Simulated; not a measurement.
# VF3K, PBE with spin-orbit coupling: a self-consistent calculation at fixed positions

Program: an electronic-structure code (development build), plane waves with its own PAW datasets. The cell matches entry 4344527 of the Crystallography Open Database, at 0.975 times its volume per atom.

## Input

Lengths are in Å, energies in eV and positions fractional. Keys for the starting density, mixing and convergence are left out.

```yaml
crystal:
  lattice:
    - [4.096039, 0.0, 0.0]
    - [0.0, 4.096039, 0.0]
    - [0.0, 0.0, 4.096039]
  atoms:
    - { symbol: V, position: [0.5, 0.5, 0.5], spin: 2, spin_axis: [0.0, 0.0, 1.0] }
    - { symbol: F, position: [0.5, 0.5, 0.0] }
    - { symbol: F, position: [0.0, 0.5, 0.5] }
    - { symbol: F, position: [0.5, 0.0, 0.5] }
    - { symbol: K, position: [0.0, 0.0, 0.0] }
kpoints:
  mp_grid: { grid: [5, 5, 5], shift: [0.0, 0.0, 0.0] }
magnetization:
  noncollinear: true
  spin_orbit: true
scf:
  occupations: { method: fermi_dirac, width: 0.0836 }
hamiltonian:
  pseudopotentials: { kind: paw_fr }
  xc: pbe
basis:
  ecutwfc: 420
```

## Result

- Free energy: -6880.1598 eV per cell, -1376.0320 eV per atom (its zero depends on the PAW datasets)
- Energy extrapolated to zero smearing: -6880.1593 eV per cell
- Valence electrons: 43
- k-points at the start of the run: 18
- Spin: spinor wavefunctions
- Total spin moment of the cell: about (0.0, 0.0, 3.0) μB

Electrons near each atom are the smooth valence density's integral over a sphere (radii in Å: V 1.40, F 0.96, K 1.40). The spheres may overlap, only waves up to 11 Å⁻¹ are summed, and the values aren't ionic charges. The spin moments are the program's own, under a smooth weight round each atom that overlaps its neighbours', so an atom can show some of a neighbour's spin and they needn't add up to the total.

| Atom | Electrons | Spin moment (x, y, z), μB |
|---|---|---|
| V 1 | 12.47 | 0.00, 0.00, 2.40 |
| F 2 | 6.74 | 0.00, 0.00, 0.24 |
| F 3 | 6.74 | 0.00, 0.00, 0.24 |
| F 4 | 6.74 | 0.00, 0.00, 0.24 |
| K 5 | 7.84 | 0.00, 0.00, 0.01 |

Long-wave Fourier components of the smooth valence density, as its integral over the cell times exp(-iG·r), in electrons:

| h k l | d, Å | Re | Im |
|---|---|---|---|
| 0 0 1 | 4.096 | -9.84 | 0.00 |
| 0 1 0 | 4.096 | -9.84 | 0.00 |
| 1 0 0 | 4.096 | -9.84 | 0.00 |
| 0 1 1 | 2.896 | 7.68 | 0.00 |
| 0 1 -1 | 2.896 | 7.68 | 0.00 |
| 1 0 1 | 2.896 | 7.68 | 0.00 |
| 1 0 -1 | 2.896 | 7.68 | 0.00 |
| 1 1 0 | 2.896 | 7.68 | 0.00 |
| 1 -1 0 | 2.896 | 7.68 | 0.00 |
| 1 1 1 | 2.365 | 11.0 | 0.00 |
| 1 1 -1 | 2.365 | 11.0 | 0.00 |
| 1 -1 1 | 2.365 | 11.0 | 0.00 |
| 1 -1 -1 | 2.365 | 11.0 | 0.00 |
| 0 0 2 | 2.048 | 21.4 | 0.00 |

This state isn't known to be the ground state.
